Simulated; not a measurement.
# Te2Cu3O6Br2, revPBE: a self-consistent calculation at fixed positions

Program: an electronic-structure code (development build), plane waves with its own PAW datasets. The cell is strained, with displaced atoms. It was generated, and needn't be a real material.

## Input

Lengths are in Å, energies in eV and positions fractional. Keys for the starting density, mixing and convergence are left out.

```yaml
crystal:
  lattice:
    - [-8.34681, 0.004525, -0.01728]
    - [-1.406387, -3.187872, 4.507922]
    - [-1.409851, 3.166646, 4.491851]
  atoms:
    - { symbol: Te, position: [0.745014, 0.662503, 0.651442] }
    - { symbol: Te, position: [0.242096, 0.369725, 0.339447] }
    - { symbol: Cu, position: [0.649611, 0.110365, 0.080143] }
    - { symbol: Cu, position: [0.37804, 0.897279, 0.937261] }
    - { symbol: O, position: [0.644894, 0.363556, 0.769652] }
    - { symbol: O, position: [0.377349, 0.216913, 0.609027] }
    - { symbol: O, position: [0.356991, 0.629862, 0.200068] }
    - { symbol: O, position: [0.644587, 0.769106, 0.384582] }
    - { symbol: Cu, position: [0.513044, 0.492316, 0.510566] }
    - { symbol: O, position: [0.376967, 0.175819, 0.137488] }
    - { symbol: O, position: [0.629299, 0.856055, 0.857053] }
    - { symbol: Br, position: [0.851166, 0.244195, 0.201288] }
    - { symbol: Br, position: [0.159441, 0.777503, 0.803778] }
kpoints:
  mp_grid: { grid: [3, 4, 4], shift: [0.0, 0.0, 0.0] }
magnetization:
  spin_polarized: false
scf:
  occupations: { method: fermi_dirac }
  lower_state_search: "off"
hamiltonian:
  pseudopotentials: { kind: paw }
  xc: revpbe
basis:
  ecutwfc: 420
```

## Result

- Free energy: -42838.6841 eV per cell, -3295.2834 eV per atom (its zero depends on the PAW datasets)
- Energy extrapolated to zero smearing: -42838.5968 eV per cell
- Valence electrons: 139
- k-points at the start of the run: 26
- Spin: not polarised

Electrons near each atom are the smooth valence density's integral over a sphere (radii in Å: Te 1.40, Cu 1.40, O 0.95, Br 1.40). The spheres may overlap, only waves up to 11 Å⁻¹ are summed, and the values aren't ionic charges.

| Atom | Electrons |
|---|---|
| Te 1 | 15.13 |
| Te 2 | 14.88 |
| Cu 3 | 18.83 |
| Cu 4 | 19.23 |
| O 5 | 5.80 |
| O 6 | 5.70 |
| O 7 | 5.92 |
| O 8 | 5.87 |
| Cu 9 | 18.88 |
| O 10 | 5.69 |
| O 11 | 5.73 |
| Br 12 | 6.09 |
| Br 13 | 6.05 |

Long-wave Fourier components of the smooth valence density, as its integral over the cell times exp(-iG·r), in electrons:

| h k l | d, Å | Re | Im |
|---|---|---|---|
| 1 0 0 | 7.971 | -57.4 | 4.03 |
| 0 1 0 | 5.204 | -4.20 | -0.71 |
| 0 0 1 | 5.180 | 3.88 | -0.82 |
| 1 1 0 | 4.741 | -4.64 | 1.61 |
| 1 0 1 | 4.733 | -12.8 | -4.42 |
| 1 1 1 | 4.539 | 18.4 | -0.18 |
| 0 1 1 | 4.503 | 22.8 | 1.15 |
| 1 -1 0 | 4.055 | 2.50 | 1.64 |
| 1 0 -1 | 4.036 | 7.81 | 0.25 |
| 2 0 0 | 3.986 | -17.6 | -3.20 |
| 2 1 1 | 3.553 | -9.19 | 2.33 |
| 1 -1 -1 | 3.501 | -80.8 | 1.66 |
| 2 0 1 | 3.461 | -4.28 | 9.25 |
| 2 1 0 | 3.460 | -6.57 | 2.94 |

This state isn't known to be the ground state.
